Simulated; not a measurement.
# Nb2Cu4Se8K2, PBE: a self-consistent calculation at fixed positions

Program: an electronic-structure code (development build), plane waves with its own PAW datasets. The cell is a crystal's, with a point defect. It was generated, and needn't be a real material.

## Input

Lengths are in Å, energies in eV and positions fractional. Keys for the starting density, mixing and convergence are left out.

```yaml
crystal:
  lattice:
    - [-7.658824, 0.020142, -0.017183]
    - [0.012728, 0.002574, 5.698677]
    - [-0.01839, 9.613586, 2.853608]
  atoms:
    - { symbol: Nb, position: [0.758156, 0.39984, 0.217234] }
    - { symbol: Nb, position: [0.255004, 0.588019, 0.787311] }
    - { symbol: Cu, position: [0.011888, 0.454531, 0.996035] }
    - { symbol: Cu, position: [0.505189, 0.472, 0.995832] }
    - { symbol: Cu, position: [0.760431, 0.734325, 0.016371] }
    - { symbol: Se, position: [0.247214, 0.738015, 0.998934] }
    - { symbol: K, position: [0.733515, 0.92341, 0.631964] }
    - { symbol: K, position: [0.241744, 0.569936, 0.371694] }
    - { symbol: Se, position: [0.734445, 0.513396, 0.439845] }
    - { symbol: Se, position: [0.236241, 0.953549, 0.568938] }
    - { symbol: Se, position: [0.763668, 0.887501, 0.223539] }
    - { symbol: Cu, position: [0.281865, 0.097725, 0.794903] }
    - { symbol: Se, position: [0.017342, 0.128327, 0.211627] }
    - { symbol: Se, position: [0.996114, 0.393914, 0.772361] }
    - { symbol: Se, position: [0.504437, 0.110778, 0.241594] }
    - { symbol: Se, position: [0.527219, 0.374564, 0.789779] }
kpoints:
  mp_grid: { grid: [3, 4, 2], shift: [0.5, 0.5, 0.0] }
magnetization:
  spin_polarized: false
scf:
  occupations: { method: fermi_dirac }
  lower_state_search: "off"
hamiltonian:
  pseudopotentials: { kind: paw }
  xc: pbe
basis:
  ecutwfc: 420
```

## Result

- Free energy: -82438.0134 eV per cell, -5152.3758 eV per atom (its zero depends on the PAW datasets)
- Energy extrapolated to zero smearing: -82437.9029 eV per cell
- Valence electrons: 248
- k-points at the start of the run: 12
- Spin: not polarised

Electrons near each atom are the smooth valence density's integral over a sphere (radii in Å: Nb 1.40, Cu 1.40, Se 1.40, K 1.40). The spheres may overlap, only waves up to 11 Å⁻¹ are summed, and the values aren't ionic charges.

| Atom | Electrons |
|---|---|
| Nb 1 | 11.44 |
| Nb 2 | 11.59 |
| Cu 3 | 18.70 |
| Cu 4 | 18.60 |
| Cu 5 | 18.56 |
| Se 6 | 15.12 |
| K 7 | 7.80 |
| K 8 | 7.81 |
| Se 9 | 15.05 |
| Se 10 | 14.99 |
| Se 11 | 15.23 |
| Cu 12 | 18.46 |
| Se 13 | 15.13 |
| Se 14 | 15.19 |
| Se 15 | 15.06 |
| Se 16 | 15.20 |

Long-wave Fourier components of the smooth valence density, as its integral over the cell times exp(-iG·r), in electrons:

| h k l | d, Å | Re | Im |
|---|---|---|---|
| 0 0 1 | 9.612 | 54.3 | 2.48 |
| 1 0 0 | 7.659 | -1.17 | 1.06 |
| 1 0 1 | 6.005 | 52.4 | -4.54 |
| 1 0 -1 | 5.975 | -48.0 | 4.20 |
| 0 1 1 | 5.465 | -27.7 | -12.2 |
| 0 1 0 | 5.462 | -30.1 | -4.46 |
| 0 0 2 | 4.806 | -13.0 | 5.04 |
| 1 -1 0 | 4.459 | 5.17 | -21.7 |
| 1 -1 -1 | 4.455 | -3.37 | 17.8 |
| 1 1 1 | 4.443 | -0.56 | 10.3 |
| 1 1 0 | 4.435 | -10.1 | -17.9 |
| 0 1 2 | 4.260 | -32.2 | 17.3 |
| 0 1 -1 | 4.256 | -40.1 | 23.2 |
| 1 0 2 | 4.080 | 18.7 | -7.19 |

This state isn't known to be the ground state.
